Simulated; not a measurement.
# Al2O4H2, r2SCAN: a self-consistent calculation at fixed positions

Program: an electronic-structure code (development build), plane waves with its own PAW datasets. The cell comes from a database entry, at a slightly scaled volume.

## Input

Lengths are in Å, energies in eV and positions fractional. Keys for the starting density, mixing and convergence are left out.

```yaml
crystal:
  lattice:
    - [4.724013, 0.0, 0.0]
    - [0.0, 4.232146, 0.0]
    - [0.0, 0.0, 2.838237]
  atoms:
    - { symbol: Al, position: [0.0, 0.27452, 0.0] }
    - { symbol: Al, position: [0.5, 0.72548, 0.5] }
    - { symbol: O, position: [0.342, 0.4985, 0.0] }
    - { symbol: O, position: [0.842, 0.5015, 0.5] }
    - { symbol: O, position: [0.64559, 0.99916, 0.0] }
    - { symbol: O, position: [0.14559, 0.00084, 0.5] }
    - { symbol: H, position: [0.527874, 0.18762, 0.0] }
    - { symbol: H, position: [0.027874, 0.81238, 0.5] }
kpoints:
  mp_grid: { grid: [4, 4, 6], shift: [0.0, 0.5, 0.5] }
magnetization:
  spin_polarized: false
scf:
  occupations: { method: fermi_dirac, width: 0.0171 }
  lower_state_search: "off"
hamiltonian:
  pseudopotentials: { kind: paw }
  xc: r2scan
basis:
  ecutwfc: 500
```

## Result

- Free energy: -3396.3452 eV per cell, -424.5432 eV per atom (its zero depends on the PAW datasets)
- Energy extrapolated to zero smearing: -3396.3452 eV per cell
- Valence electrons: 32
- k-points at the start of the run: 18
- Spin: not polarised

Electrons near each atom are the smooth valence density's integral over a sphere (radii in Å: Al 1.40, O 0.95, H 0.66). The spheres may overlap, only waves up to 11 Å⁻¹ are summed, and the values aren't ionic charges.

| Atom | Electrons |
|---|---|
| Al 1 | 3.69 |
| Al 2 | 3.69 |
| O 3 | 5.93 |
| O 4 | 5.93 |
| O 5 | 6.03 |
| O 6 | 6.03 |
| H 7 | 1.08 |
| H 8 | 1.08 |

Long-wave Fourier components of the smooth valence density, as its integral over the cell times exp(-iG·r), in electrons:

| h k l | d, Å | Re | Im |
|---|---|---|---|
| 1 1 0 | 3.152 | 0.09 | -0.05 |
| 1 -1 0 | 3.152 | -0.09 | 0.05 |
| 1 0 1 | 2.433 | -9.62 | -0.30 |
| 1 0 -1 | 2.433 | -9.62 | -0.30 |
| 2 0 0 | 2.362 | -4.06 | -0.64 |
| 0 1 1 | 2.357 | 0.00 | -0.89 |
| 0 1 -1 | 2.357 | 0.00 | -0.89 |
| 0 2 0 | 2.116 | 13.0 | 0.00 |
| 1 1 1 | 2.109 | -0.70 | 10.9 |
| 1 1 -1 | 2.109 | -0.70 | 10.9 |
| 1 -1 1 | 2.109 | -0.70 | 10.9 |
| 1 -1 -1 | 2.109 | -0.70 | 10.9 |
| 2 1 0 | 2.062 | 1.21 | -12.3 |
| 2 -1 0 | 2.062 | 1.21 | -12.3 |

This state isn't known to be the ground state.
